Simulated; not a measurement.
# Os2O4ErBr, PBE: a self-consistent calculation at fixed positions

Program: an electronic-structure code (development build), plane waves with its own PAW datasets. The cell is a known structure type with other elements put in, then strained and with its atoms displaced. It was generated, and needn't be a real material.

## Input

Lengths are in Å, energies in eV and positions fractional. Keys for the starting density, mixing and convergence are left out.

```yaml
crystal:
  lattice:
    - [3.546308, 0.098181, -0.018244]
    - [0.098181, 3.527194, -0.085282]
    - [-0.043149, -0.2017, 8.248727]
  atoms:
    - { symbol: Os, position: [0.521695, 0.534161, 0.722083] }
    - { symbol: Os, position: [0.483723, 0.476404, 0.283802] }
    - { symbol: O, position: [0.490108, 0.998977, 0.839112] }
    - { symbol: O, position: [0.000928, 0.49897, 0.839073] }
    - { symbol: O, position: [0.517179, 0.017954, 0.134131] }
    - { symbol: O, position: [0.013489, 0.473238, 0.133569] }
    - { symbol: Er, position: [0.005604, 0.996916, 0.990473] }
    - { symbol: Br, position: [0.985733, 0.990061, 0.525342] }
kpoints:
  mp_grid: { grid: [5, 5, 3], shift: [0.5, 0.5, 0.5] }
magnetization:
  spin_polarized: false
scf:
  occupations: { method: fermi_dirac }
  lower_state_search: "off"
hamiltonian:
  pseudopotentials: { kind: paw }
  xc: pbe
basis:
  ecutwfc: 420
```

## Result

- Free energy: -39901.1384 eV per cell, -4987.6423 eV per atom (its zero depends on the PAW datasets)
- Energy extrapolated to zero smearing: -39900.8562 eV per cell
- Valence electrons: 85
- k-points at the start of the run: 38
- Spin: not polarised

Electrons near each atom are the smooth valence density's integral over a sphere (radii in Å: Os 1.40, O 0.95, Er 1.40, Br 1.40). The spheres may overlap, only waves up to 11 Å⁻¹ are summed, and the values aren't ionic charges.

| Atom | Electrons |
|---|---|
| Os 1 | 15.12 |
| Os 2 | 14.58 |
| O 3 | 5.85 |
| O 4 | 5.82 |
| O 5 | 5.74 |
| O 6 | 5.74 |
| Er 7 | 20.87 |
| Br 8 | 6.04 |

Long-wave Fourier components of the smooth valence density, as its integral over the cell times exp(-iG·r), in electrons:

| h k l | d, Å | Re | Im |
|---|---|---|---|
| 0 0 1 | 8.241 | 22.6 | 3.45 |
| 0 0 2 | 4.121 | -5.68 | 0.52 |
| 1 0 0 | 3.542 | -0.94 | -0.11 |
| 0 1 0 | 3.520 | -0.69 | -0.14 |
| 0 1 -1 | 3.295 | 20.5 | -2.25 |
| 1 0 -1 | 3.264 | 17.9 | -2.33 |
| 1 0 1 | 3.244 | 14.0 | 0.45 |
| 0 1 1 | 3.182 | 11.3 | 0.57 |
| 0 0 3 | 2.747 | 5.06 | -0.84 |
| 0 1 -2 | 2.743 | 30.6 | -0.33 |
| 1 0 -2 | 2.697 | 29.1 | -0.83 |
| 1 0 2 | 2.675 | 31.2 | -0.08 |
| 0 1 2 | 2.615 | 29.1 | 0.34 |
| 1 1 0 | 2.569 | 13.7 | -0.37 |

This state isn't known to be the ground state.
